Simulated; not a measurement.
# TbAs, a composed functional: a self-consistent calculation at fixed positions

Program: an electronic-structure code (development build), plane waves with its own PAW datasets. The cell is a known structure type with other elements put in, then strained and with its atoms displaced. It was generated, and needn't be a real material.

## Input

Lengths are in Å, energies in eV and positions fractional. Keys for the starting density, mixing and convergence are left out.

```yaml
crystal:
  lattice:
    - [0.014219, 2.958822, 2.898438]
    - [2.911852, 0.02659, 2.886067]
    - [2.890278, 2.924877, 0.048163]
  atoms:
    - { symbol: Tb, position: [0.934845, 0.005603, 0.942256] }
    - { symbol: As, position: [0.472484, 0.493218, 0.472682] }
kpoints:
  mp_grid: { grid: [5, 5, 5], shift: [0.5, 0.5, 0.5] }
magnetization:
  spin_polarized: false
scf:
  occupations: { method: fermi_dirac }
  lower_state_search: standard
hamiltonian:
  pseudopotentials: { kind: paw }
  xc: { exchange: r2scan, correlation: pbesol }
basis:
  ecutwfc: 500
```

## Result

- Free energy: -14836.4982 eV per cell, -7418.2491 eV per atom (its zero depends on the PAW datasets)
- Energy extrapolated to zero smearing: -14836.4906 eV per cell
- Valence electrons: 34
- k-points at the start of the run: 63
- Spin: not polarised

Electrons near each atom are the smooth valence density's integral over a sphere (radii in Å: Tb 1.40, As 1.40). The spheres may overlap, only waves up to 11 Å⁻¹ are summed, and the values aren't ionic charges.

| Atom | Electrons |
|---|---|
| Tb 1 | 16.74 |
| As 2 | 14.37 |

Long-wave Fourier components of the smooth valence density, as its integral over the cell times exp(-iG·r), in electrons:

| h k l | d, Å | Re | Im |
|---|---|---|---|
| 1 1 1 | 3.379 | -0.88 | 4.30 |
| 1 0 0 | 3.357 | 0.69 | 3.11 |
| 0 1 0 | 3.338 | 1.56 | -0.90 |
| 0 0 1 | 3.305 | 0.89 | 2.55 |
| 1 0 1 | 2.928 | 17.5 | 11.2 |
| 0 1 1 | 2.894 | 20.3 | 5.70 |
| 1 1 0 | 2.868 | 20.0 | 6.15 |
| 2 1 1 | 2.071 | 9.52 | 11.2 |
| 1 -1 0 | 2.061 | 14.4 | 4.37 |
| 1 1 2 | 2.055 | 9.78 | 10.9 |
| 1 2 1 | 2.050 | 12.6 | 8.13 |
| 0 1 -1 | 2.028 | 14.3 | -3.94 |
| 1 0 -1 | 2.024 | 14.9 | 0.37 |
| 2 1 2 | 1.771 | -4.20 | 2.30 |

This state isn't known to be the ground state.
